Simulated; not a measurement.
# YPd5, PBE: a self-consistent calculation at fixed positions

Program: an electronic-structure code (development build), plane waves with its own PAW datasets. The cell is a known structure type with other elements put in, then strained and with its atoms displaced. It was generated, and needn't be a real material.

## Input

Lengths are in Å, energies in eV and positions fractional. Keys for the starting density, mixing and convergence are left out.

```yaml
crystal:
  lattice:
    - [2.573484, 4.461865, 0.013968]
    - [-2.573395, 4.461814, 0.001419]
    - [0.010298, 0.007291, 4.180752]
  atoms:
    - { symbol: "Y", position: [0.016409, 0.976445, 0.006825] }
    - { symbol: Pd, position: [0.52786, 0.49349, 0.477469] }
    - { symbol: Pd, position: [0.485037, 0.03416, 0.470905] }
    - { symbol: Pd, position: [0.014495, 0.506407, 0.516371] }
    - { symbol: Pd, position: [0.327226, 0.346573, 0.003341] }
    - { symbol: Pd, position: [0.690781, 0.661134, 0.010565] }
kpoints:
  mp_grid: { grid: [4, 4, 4], shift: [0.0, 0.5, 0.0] }
magnetization:
  spin_polarized: false
scf:
  occupations: { method: fermi_dirac }
  lower_state_search: "off"
hamiltonian:
  pseudopotentials: { kind: paw }
  xc: pbe
basis:
  ecutwfc: 420
```

## Result

- Free energy: -38714.4070 eV per cell, -6452.4012 eV per atom (its zero depends on the PAW datasets)
- Energy extrapolated to zero smearing: -38714.3393 eV per cell
- Valence electrons: 101
- k-points at the start of the run: 32
- Spin: not polarised

Electrons near each atom are the smooth valence density's integral over a sphere (radii in Å: Y 1.40, Pd 1.40). The spheres may overlap, only waves up to 11 Å⁻¹ are summed, and the values aren't ionic charges.

| Atom | Electrons |
|---|---|
| Y 1 | 8.84 |
| Pd 2 | 17.70 |
| Pd 3 | 17.73 |
| Pd 4 | 17.77 |
| Pd 5 | 17.76 |
| Pd 6 | 17.67 |

Long-wave Fourier components of the smooth valence density, as its integral over the cell times exp(-iG·r), in electrons:

| h k l | d, Å | Re | Im |
|---|---|---|---|
| 1 1 0 | 4.462 | -22.6 | 3.32 |
| 1 0 0 | 4.458 | -19.1 | -0.23 |
| 0 1 0 | 4.458 | -23.7 | -1.60 |
| 0 0 1 | 4.181 | -6.62 | -4.69 |
| 1 0 1 | 3.059 | 7.57 | 5.27 |
| 1 1 1 | 3.056 | 3.87 | -0.47 |
| 0 1 -1 | 3.054 | 4.42 | 4.89 |
| 0 1 1 | 3.046 | 4.25 | 2.25 |
| 1 1 -1 | 3.046 | 4.90 | 0.28 |
| 1 0 -1 | 3.041 | 6.16 | -5.03 |
| 2 1 0 | 2.575 | 14.7 | 2.07 |
| 1 2 0 | 2.575 | 14.5 | 1.26 |
| 1 -1 0 | 2.573 | 14.1 | -6.44 |
| 2 2 0 | 2.231 | 20.9 | -5.05 |

This state isn't known to be the ground state.
